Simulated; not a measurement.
# Hg2Zn2, r2SCANh: a self-consistent calculation at fixed positions

Program: an electronic-structure code (development build), plane waves with its own PAW datasets. The cell is a known structure type with other elements put in, at an estimated volume. It was generated, and needn't be a real material.

## Input

Lengths are in Å, energies in eV and positions fractional. Keys for the starting density, mixing and convergence are left out.

```yaml
crystal:
  lattice:
    - [2.192182, 3.796969, 0.0]
    - [-2.192182, 3.796969, 0.0]
    - [0.0, 0.0, 7.068064]
  atoms:
    - { symbol: Hg, position: [0.3333, 0.3334, 0.382] }
    - { symbol: Hg, position: [0.6666, 0.6667, 0.882] }
    - { symbol: Zn, position: [0.3333, 0.3334, 0.0] }
    - { symbol: Zn, position: [0.6666, 0.6667, 0.5] }
kpoints:
  mp_grid: { grid: [3, 3, 2], shift: [0, 0, 0] }
magnetization:
  spin_polarized: false
scf:
  occupations: { method: fermi_dirac }
hamiltonian:
  pseudopotentials: { kind: paw }
  xc: r2scanh
basis:
  ecutwfc: 500
```

## Result

The hybrid ran on the mesh above. Its free energy and density were then corrected to a 5×5×3 mesh, by adding the change that an r2SCAN run showed between the two meshes.

- Free energy: -34302.2409 eV per cell, -8575.5602 eV per atom (its zero depends on the PAW datasets)
- Valence electrons: 64
- k-points at the start of the run: 8
- Spin: not polarised

Electrons near each atom are the smooth valence density's integral over a sphere (radii in Å: Hg 1.40, Zn 1.40). The spheres may overlap, only waves up to 11 Å⁻¹ are summed, and the values aren't ionic charges.

| Atom | Electrons |
|---|---|
| Hg 1 | 18.60 |
| Hg 2 | 18.60 |
| Zn 3 | 11.11 |
| Zn 4 | 11.11 |

Long-wave Fourier components of the smooth valence density, as its integral over the cell times exp(-iG·r), in electrons:

| h k l | d, Å | Re | Im |
|---|---|---|---|
| 0 1 0 | 3.797 | -24.1 | 0.01 |
| 1 0 0 | 3.797 | -24.1 | -0.01 |
| 1 1 0 | 3.797 | -24.1 | 0.00 |
| 0 0 2 | 3.534 | 20.7 | 28.0 |
| 0 1 1 | 3.345 | -15.9 | 1.95 |
| 0 1 -1 | 3.345 | 15.9 | 1.94 |
| 1 0 1 | 3.345 | -15.9 | 1.94 |
| 1 0 -1 | 3.345 | 15.9 | 1.95 |
| 1 1 1 | 3.345 | 15.9 | -1.94 |
| 1 1 -1 | 3.345 | -15.9 | -1.94 |
| 0 1 2 | 2.587 | -8.70 | -10.8 |
| 0 1 -2 | 2.587 | -8.69 | 10.8 |
| 1 0 2 | 2.587 | -8.69 | -10.8 |
| 1 0 -2 | 2.587 | -8.70 | 10.8 |

This state isn't known to be the ground state.
